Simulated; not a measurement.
# Ge, PBE: a self-consistent calculation at fixed positions

Program: an electronic-structure code (development build), plane waves with its own PAW datasets. The system is an isolated atom, molecule or cluster in a periodic box.

## Input

Lengths are in Å, energies in eV and positions fractional. Keys for the starting density, mixing and convergence are left out.

```yaml
crystal:
  lattice:
    - [7.591609, 0.0, 0.0]
    - [0.0, 6.63452, 0.0]
    - [0.0, 0.0, 6.063462]
  atoms:
    - { symbol: Ge, position: [0.547256, 0.520448, 0.558183] }
kpoints:
  mp_grid: { grid: [1, 1, 1], shift: [0.0, 0.0, 0.0] }
magnetization:
  spin_polarized: false
scf:
  occupations: { method: fermi_dirac }
  lower_state_search: "off"
hamiltonian:
  pseudopotentials: { kind: paw }
  xc: pbe
basis:
  ecutwfc: 420
```

## Result

- Free energy: -4290.7258 eV per cell, -4290.7258 eV per atom (its zero depends on the PAW datasets)
- Energy extrapolated to zero smearing: -4290.5381 eV per cell
- Valence electrons: 14
- k-points at the start of the run: 1
- Spin: not polarised

Electrons near each atom are the smooth valence density's integral over a sphere (radii in Å: Ge 1.40). The spheres may overlap, only waves up to 11 Å⁻¹ are summed, and the values aren't ionic charges.

| Atom | Electrons |
|---|---|
| Ge 1 | 12.33 |

Long-wave Fourier components of the smooth valence density, as its integral over the cell times exp(-iG·r), in electrons:

| h k l | d, Å | Re | Im |
|---|---|---|---|
| 1 0 0 | 7.592 | -12.3 | 3.77 |
| 0 1 0 | 6.635 | -12.5 | 1.62 |
| 0 0 1 | 6.064 | -11.7 | 4.46 |
| 1 1 0 | 4.996 | 10.8 | -4.87 |
| 1 -1 0 | 4.996 | 11.6 | -1.98 |
| 1 0 1 | 4.738 | 9.20 | -7.18 |
| 1 0 -1 | 4.738 | 11.6 | 0.80 |
| 0 1 1 | 4.476 | 10.1 | -5.45 |
| 0 1 -1 | 4.476 | 11.2 | 2.70 |
| 1 1 1 | 3.856 | -7.62 | 7.71 |
| 1 1 -1 | 3.856 | -10.8 | 0.65 |
| 1 -1 1 | 3.856 | -9.33 | 5.51 |
| 1 -1 -1 | 3.856 | -10.6 | -2.12 |
| 2 0 0 | 3.796 | 8.82 | -5.95 |

This state isn't known to be the ground state.
